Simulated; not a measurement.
# O2S6Na6P2Ti, r2SCAN: a self-consistent calculation at fixed positions

Program: an electronic-structure code (development build), plane waves with its own PAW datasets. The cell is a crystal's, with a point defect. It was generated, and needn't be a real material.

## Input

Lengths are in Å, energies in eV and positions fractional. Keys for the starting density, mixing and convergence are left out.

```yaml
crystal:
  lattice:
    - [4.871349, 5.922598, 0.048011]
    - [4.903395, -5.948993, -0.072956]
    - [0.01556, -0.062151, -6.136937]
  atoms:
    - { symbol: O, position: [0.817959, 0.17932, 0.40147] }
    - { symbol: O, position: [0.203702, 0.805273, 0.907309] }
    - { symbol: S, position: [0.614286, 0.385562, 0.758401] }
    - { symbol: S, position: [0.366705, 0.615133, 0.210468] }
    - { symbol: Na, position: [0.327803, 0.077493, 0.796606] }
    - { symbol: Na, position: [0.687978, 0.912608, 0.229731] }
    - { symbol: Na, position: [0.901066, 0.687403, 0.751604] }
    - { symbol: Na, position: [0.090115, 0.31987, 0.242334] }
    - { symbol: S, position: [0.694196, 0.966042, 0.778703] }
    - { symbol: S, position: [0.298798, 0.051361, 0.283368] }
    - { symbol: S, position: [0.050617, 0.329354, 0.74273] }
    - { symbol: S, position: [0.956197, 0.680564, 0.291823] }
    - { symbol: P, position: [0.798728, 0.200165, 0.641554] }
    - { symbol: P, position: [0.19424, 0.819535, 0.144625] }
    - { symbol: Na, position: [0.360914, 0.641774, 0.708348] }
    - { symbol: Na, position: [0.637521, 0.366524, 0.232919] }
    - { symbol: Ti, position: [0.019353, 0.99981, 0.961118] }
kpoints:
  mp_grid: { grid: [3, 3, 3], shift: [0.0, 0.0, 0.0] }
magnetization:
  spin_polarized: false
scf:
  occupations: { method: tetrahedron }
  lower_state_search: "off"
hamiltonian:
  pseudopotentials: { kind: paw }
  xc: r2scan
basis:
  ecutwfc: 500
```

## Result

- Free energy: -19537.0164 eV per cell, -1149.2363 eV per atom (its zero depends on the PAW datasets)
- Valence electrons: 124
- k-points at the start of the run: 14
- Spin: not polarised

Electrons near each atom are the smooth valence density's integral over a sphere (radii in Å: O 0.95, S 1.32, Na 1.40, P 1.39, Ti 1.40). The spheres may overlap, only waves up to 11 Å⁻¹ are summed, and the values aren't ionic charges.

| Atom | Electrons |
|---|---|
| O 1 | 5.93 |
| O 2 | 6.01 |
| S 3 | 5.29 |
| S 4 | 5.33 |
| Na 5 | 8.40 |
| Na 6 | 8.28 |
| Na 7 | 8.29 |
| Na 8 | 8.30 |
| S 9 | 5.56 |
| S 10 | 5.50 |
| S 11 | 5.44 |
| S 12 | 5.38 |
| P 13 | 6.60 |
| P 14 | 7.00 |
| Na 15 | 8.22 |
| Na 16 | 8.20 |
| Ti 17 | 10.98 |

Long-wave Fourier components of the smooth valence density, as its integral over the cell times exp(-iG·r), in electrons:

| h k l | d, Å | Re | Im |
|---|---|---|---|
| 0 1 0 | 7.565 | 12.6 | 0.56 |
| 1 0 0 | 7.526 | 12.6 | -1.65 |
| 0 0 1 | 6.136 | 12.7 | 2.00 |
| 1 -1 0 | 5.935 | -3.47 | -0.88 |
| 1 1 0 | 4.887 | 14.4 | -0.75 |
| 0 1 1 | 4.805 | 4.26 | 11.2 |
| 1 0 -1 | 4.777 | 0.29 | -12.1 |
| 1 0 1 | 4.735 | 12.3 | -11.0 |
| 0 1 -1 | 4.727 | 19.8 | 6.95 |
| 1 -1 -1 | 4.310 | 0.29 | -10.3 |
| 1 -1 1 | 4.223 | 17.5 | -9.14 |
| 1 1 1 | 3.832 | 6.70 | 0.06 |
| 1 1 -1 | 3.813 | 6.04 | -3.24 |
| 0 2 0 | 3.783 | -3.75 | 0.42 |

This state isn't known to be the ground state.
